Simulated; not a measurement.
# TmO6Ba2Re, PBE +U: a self-consistent calculation at fixed positions

Program: an electronic-structure code (development build), plane waves with its own PAW datasets. The cell is a crystal's, with a point defect. It was generated, and needn't be a real material.

## Input

Lengths are in Å, energies in eV and positions fractional. Keys for the starting density, mixing and convergence are left out.

```yaml
crystal:
  lattice:
    - [-0.037, 4.135506, 4.086543]
    - [4.083399, -0.025768, 4.07531]
    - [4.065041, 4.105915, -0.007409]
  atoms:
    - { symbol: Tm, position: [0.517713, 0.497864, 0.495138], spin: 2.0 }
    - { symbol: O, position: [0.733138, 0.195736, 0.281551] }
    - { symbol: O, position: [0.270063, 0.749991, 0.217373] }
    - { symbol: O, position: [0.225435, 0.759059, 0.760876] }
    - { symbol: O, position: [0.77606, 0.218631, 0.770711] }
    - { symbol: O, position: [0.243806, 0.262724, 0.755598] }
    - { symbol: O, position: [0.749775, 0.757255, 0.267611] }
    - { symbol: Ba, position: [0.254033, 0.218842, 0.236239] }
    - { symbol: Ba, position: [0.734267, 0.753871, 0.796473] }
    - { symbol: Re, position: [0.014693, 0.013137, 0.978419], spin: -2.0 }
kpoints:
  mp_grid: { grid: [4, 4, 4], shift: [0.5, 0.0, 0.5] }
magnetization:
  spin_polarized: true
scf:
  occupations: { method: cold, width: 0.0329 }
hamiltonian:
  pseudopotentials: { kind: paw }
  xc: pbe
  hubbard:
    sites: [{ species: Tm, l: f, u_eff: 6.96 }]
    projectors: all-electron-ortho-atomic
basis:
  ecutwfc: 420
```

## Result

- Free energy: -39091.8617 eV per cell, -3909.1862 eV per atom (its zero depends on the PAW datasets)
- Energy extrapolated to zero smearing: -39091.8616 eV per cell
- Valence electrons: 94
- k-points at the start of the run: 32
- Spin: collinear
- Total spin moment of the cell: about 0.0 μB

Electrons near each atom are the smooth valence density's integral over a sphere (radii in Å: Tm 1.40, O 0.95, Ba 1.40, Re 1.40). The spheres may overlap, only waves up to 11 Å⁻¹ are summed, and the values aren't ionic charges. The spin moments are the program's own, from other spheres that don't overlap.

| Atom | Electrons | Spin moment, μB |
|---|---|---|
| Tm 1 | 21.45 | 1.91 |
| O 2 | 5.72 | -0.04 |
| O 3 | 5.73 | -0.04 |
| O 4 | 5.75 | -0.06 |
| O 5 | 5.80 | -0.07 |
| O 6 | 5.76 | -0.06 |
| O 7 | 5.73 | -0.01 |
| Ba 8 | 7.42 | -0.01 |
| Ba 9 | 7.45 | -0.01 |
| Re 10 | 14.32 | -0.74 |

Eigenvalues of the Hubbard occupation matrices (spin up; spin down):

- Tm 1 4f: 1.00 1.00 1.00 1.00 1.00 1.00 1.00; 0.03 0.04 1.00 1.00 1.00 1.00 1.00

Long-wave Fourier components of the smooth valence density, as its integral over the cell times exp(-iG·r), in electrons:

| h k l | d, Å | Re | Im |
|---|---|---|---|
| 1 0 0 | 4.768 | -7.89 | 1.08 |
| 0 1 0 | 4.751 | -3.51 | -0.56 |
| 0 0 1 | 4.723 | -4.94 | 0.77 |
| 1 1 1 | 4.711 | -8.16 | 0.84 |
| 1 0 1 | 4.133 | 28.5 | 0.21 |
| 0 1 1 | 4.092 | 28.5 | 1.44 |
| 1 1 0 | 4.085 | 27.4 | -2.17 |
| 1 -1 0 | 2.928 | 21.2 | 0.66 |
| 2 1 1 | 2.907 | 20.1 | 1.14 |
| 0 1 -1 | 2.904 | 20.1 | 0.95 |
| 1 0 -1 | 2.898 | 20.2 | -7.82 |
| 1 1 2 | 2.889 | 20.1 | -2.25 |
| 1 2 1 | 2.885 | 20.9 | -1.13 |
| 2 0 1 | 2.498 | -7.55 | 2.86 |

This state isn't known to be the ground state. An open f shell has many self-consistent states, and a run often ends in a higher one.
